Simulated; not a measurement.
# Ta2O5, r2SCAN: a self-consistent calculation at fixed positions

Program: an electronic-structure code (development build), plane waves with its own PAW datasets. The cell is strained, with displaced atoms. It was generated, and needn't be a real material.

## Input

Lengths are in Å, energies in eV and positions fractional. Keys for the starting density, mixing and convergence are left out.

```yaml
crystal:
  lattice:
    - [2.63945997, 2.37315387, -0.0020184]
    - [2.64039746, -2.37419631, 0.00027951]
    - [1.84919433, 0.00235444, -5.63100218]
  atoms:
    - { symbol: Ta, position: [0.21727857, 0.19506983, 0.72741458] }
    - { symbol: Ta, position: [0.77837665, 0.78821055, 0.26978618] }
    - { symbol: O, position: [0.3391899, 0.02197482, 0.06671192] }
    - { symbol: O, position: [0.96503844, 0.63934758, 0.94292918] }
    - { symbol: O, position: [0.76838127, 0.4170144, 0.67624618] }
    - { symbol: O, position: [0.59381819, 0.22032214, 0.3257906] }
    - { symbol: O, position: [0.20121453, 0.80085764, 0.49340103] }
kpoints:
  mp_grid: { grid: [5, 5, 3], shift: [0.0, 0.0, 0.0] }
magnetization:
  spin_polarized: false
scf:
  occupations: { method: fermi_dirac }
  lower_state_search: "off"
hamiltonian:
  pseudopotentials: { kind: paw }
  xc: r2scan
basis:
  ecutwfc: 500
```

## Result

- Free energy: -22733.6026 eV per cell, -3247.6575 eV per atom (its zero depends on the PAW datasets)
- Energy extrapolated to zero smearing: -22733.6015 eV per cell
- Valence electrons: 56
- k-points at the start of the run: 38
- Spin: not polarised

Electrons near each atom are the smooth valence density's integral over a sphere (radii in Å: Ta 1.40, O 0.95). The spheres may overlap, only waves up to 11 Å⁻¹ are summed, and the values aren't ionic charges.

| Atom | Electrons |
|---|---|
| Ta 1 | 11.62 |
| Ta 2 | 12.01 |
| O 3 | 5.77 |
| O 4 | 5.75 |
| O 5 | 5.94 |
| O 6 | 6.05 |
| O 7 | 5.83 |

Long-wave Fourier components of the smooth valence density, as its integral over the cell times exp(-iG·r), in electrons:

| h k l | d, Å | Re | Im |
|---|---|---|---|
| 0 0 1 | 5.630 | -2.86 | -0.55 |
| 0 1 0 | 3.449 | 4.15 | 0.75 |
| 1 0 0 | 3.447 | 2.95 | -0.14 |
| 1 0 1 | 3.270 | 11.3 | 5.37 |
| 0 1 1 | 3.269 | 10.6 | -5.22 |
| 0 0 2 | 2.815 | -6.03 | -0.15 |
| 0 1 -1 | 2.695 | -6.97 | 7.61 |
| 1 0 -1 | 2.693 | -5.83 | -7.32 |
| 1 1 1 | 2.614 | -0.27 | -0.24 |
| 1 1 0 | 2.508 | -7.53 | -1.24 |
| 1 0 2 | 2.455 | -1.68 | -8.07 |
| 0 1 2 | 2.453 | -2.98 | 7.67 |
| 1 -1 0 | 2.374 | -1.77 | -15.1 |
| 1 1 2 | 2.255 | -4.16 | 0.51 |

This state isn't known to be the ground state.
